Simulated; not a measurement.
# Pt2Nb2O6, a composed functional: a self-consistent calculation at fixed positions

Program: an electronic-structure code (development build), plane waves with its own PAW datasets. The cell is a known structure type with other elements put in, at an estimated volume. It was generated, and needn't be a real material.

## Input

Lengths are in Å, energies in eV and positions fractional. Keys for the starting density, mixing and convergence are left out.

```yaml
crystal:
  lattice:
    - [2.59511071, 4.49485852, 0.0]
    - [-2.59511071, 4.49485852, 0.0]
    - [0.0, -2.99657235, 5.06245536]
  atoms:
    - { symbol: Pt, position: [0.357, 0.357, 0.071] }
    - { symbol: Pt, position: [0.643, 0.643, 0.929] }
    - { symbol: Nb, position: [0.1494, 0.1494, 0.4482] }
    - { symbol: Nb, position: [0.8506, 0.8506, 0.5518] }
    - { symbol: O, position: [0.545, 0.981, 0.717] }
    - { symbol: O, position: [0.191, 0.545, 0.717] }
    - { symbol: O, position: [0.981, 0.191, 0.717] }
    - { symbol: O, position: [0.455, 0.019, 0.283] }
    - { symbol: O, position: [0.809, 0.455, 0.283] }
    - { symbol: O, position: [0.019, 0.809, 0.283] }
kpoints:
  mp_grid: { grid: [4, 4, 4], shift: [0.0, 0.0, 0.5] }
magnetization:
  spin_polarized: false
scf:
  occupations: { method: fermi_dirac, width: 0.0248 }
  lower_state_search: "off"
hamiltonian:
  pseudopotentials: { kind: paw }
  xc: { exchange: r2scan, correlation: pbe }
basis:
  ecutwfc: 500
```

## Result

- Free energy: -37605.8042 eV per cell, -3760.5804 eV per atom (its zero depends on the PAW datasets)
- Energy extrapolated to zero smearing: -37605.7929 eV per cell
- Valence electrons: 98
- k-points at the start of the run: 12
- Spin: not polarised

Electrons near each atom are the smooth valence density's integral over a sphere (radii in Å: Pt 1.40, Nb 1.40, O 0.95). The spheres may overlap, only waves up to 11 Å⁻¹ are summed, and the values aren't ionic charges.

| Atom | Electrons |
|---|---|
| Pt 1 | 16.77 |
| Pt 2 | 16.77 |
| Nb 3 | 12.44 |
| Nb 4 | 12.44 |
| O 5 | 5.85 |
| O 6 | 5.85 |
| O 7 | 5.85 |
| O 8 | 5.85 |
| O 9 | 5.85 |
| O 10 | 5.85 |

Long-wave Fourier components of the smooth valence density, as its integral over the cell times exp(-iG·r), in electrons:

| h k l | d, Å | Re | Im |
|---|---|---|---|
| 0 0 1 | 5.062 | 1.43 | 0.00 |
| 1 0 0 | 4.310 | -2.58 | 0.00 |
| 0 1 0 | 4.310 | -2.58 | 0.00 |
| 1 1 -1 | 4.310 | -2.58 | 0.00 |
| 1 0 -1 | 3.868 | -17.0 | 0.00 |
| 1 1 0 | 3.868 | -17.0 | 0.00 |
| 0 1 -1 | 3.868 | -17.0 | 0.00 |
| 1 0 1 | 2.901 | -25.7 | 0.00 |
| 0 1 1 | 2.901 | -25.7 | 0.00 |
| 1 1 -2 | 2.901 | -25.7 | 0.00 |
| 2 1 -1 | 2.595 | 19.7 | 0.00 |
| 1 -1 0 | 2.595 | 19.7 | 0.00 |
| 1 2 -1 | 2.595 | 19.7 | 0.00 |
| 0 0 2 | 2.531 | -1.38 | 0.00 |

This state isn't known to be the ground state.
